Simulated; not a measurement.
# Au4Cs4O4, PBE: a self-consistent calculation at fixed positions

Program: an electronic-structure code (development build), plane waves with its own PAW datasets. The cell is strained, with displaced atoms. It was generated, and needn't be a real material.

## Input

Lengths are in Å, energies in eV and positions fractional. Keys for the starting density, mixing and convergence are left out.

```yaml
crystal:
  lattice:
    - [-0.04813, 0.049157, 6.157997]
    - [5.168191, -5.061353, 2.998957]
    - [4.995296, 4.840328, -3.078154]
  atoms:
    - { symbol: Au, position: [0.147621, 0.9997, 0.291452] }
    - { symbol: Au, position: [0.14591, 0.701546, 0.002917] }
    - { symbol: Au, position: [0.855007, 0.002982, 0.710147] }
    - { symbol: Au, position: [0.854008, 0.290565, 0.999155] }
    - { symbol: Cs, position: [0.495922, 0.709128, 0.708945] }
    - { symbol: Cs, position: [0.204741, 0.29811, 0.707445] }
    - { symbol: Cs, position: [0.50588, 0.293525, 0.297814] }
    - { symbol: Cs, position: [0.808211, 0.699517, 0.307396] }
    - { symbol: O, position: [0.002251, 0.295646, 0.295945] }
    - { symbol: O, position: [0.288723, 0.717699, 0.285096] }
    - { symbol: O, position: [0.997987, 0.704554, 0.71137] }
    - { symbol: O, position: [0.710435, 0.297321, 0.700043] }
kpoints:
  mp_grid: { grid: [4, 3, 3], shift: [0.5, 0.0, 0.5] }
magnetization:
  spin_polarized: false
scf:
  occupations: { method: fermi_dirac }
  lower_state_search: "off"
hamiltonian:
  pseudopotentials: { kind: paw }
  xc: pbe
basis:
  ecutwfc: 420
```

## Result

- Free energy: -77549.8757 eV per cell, -6462.4896 eV per atom (its zero depends on the PAW datasets)
- Energy extrapolated to zero smearing: -77549.8756 eV per cell
- Valence electrons: 136
- k-points at the start of the run: 18
- Spin: not polarised

Electrons near each atom are the smooth valence density's integral over a sphere (radii in Å: Au 1.40, Cs 1.40, O 0.95). The spheres may overlap, only waves up to 11 Å⁻¹ are summed, and the values aren't ionic charges.

| Atom | Electrons |
|---|---|
| Au 1 | 17.88 |
| Au 2 | 18.06 |
| Au 3 | 17.81 |
| Au 4 | 17.92 |
| Cs 5 | 6.71 |
| Cs 6 | 6.71 |
| Cs 7 | 6.72 |
| Cs 8 | 6.72 |
| O 9 | 5.56 |
| O 10 | 5.64 |
| O 11 | 5.58 |
| O 12 | 5.56 |

Long-wave Fourier components of the smooth valence density, as the integral over the cell of the density times exp(-iG·r), in electrons:

| h k l | d, Å | Re | Im |
|---|---|---|---|
| 0 1 0 | 7.265 | 10.7 | -0.41 |
| 0 0 1 | 6.954 | 11.3 | 0.04 |
| 1 0 -1 | 5.300 | 38.9 | -0.51 |
| 1 0 0 | 5.271 | 39.3 | -0.25 |
| 1 1 0 | 5.230 | 38.1 | 0.02 |
| 1 1 -1 | 5.198 | 37.9 | 0.83 |
| 0 1 1 | 5.078 | -12.9 | 0.00 |
| 0 1 -1 | 4.971 | -13.8 | 0.52 |
| 1 -1 -1 | 3.725 | -8.91 | 0.54 |
| 1 -1 0 | 3.693 | -11.6 | -0.14 |
| 1 2 0 | 3.651 | -9.65 | -1.68 |
| 0 2 0 | 3.633 | -26.7 | -0.74 |
| 1 2 -1 | 3.620 | -11.6 | -0.51 |
| 1 0 -2 | 3.614 | -9.60 | 0.44 |

This state isn't known to be the ground state.
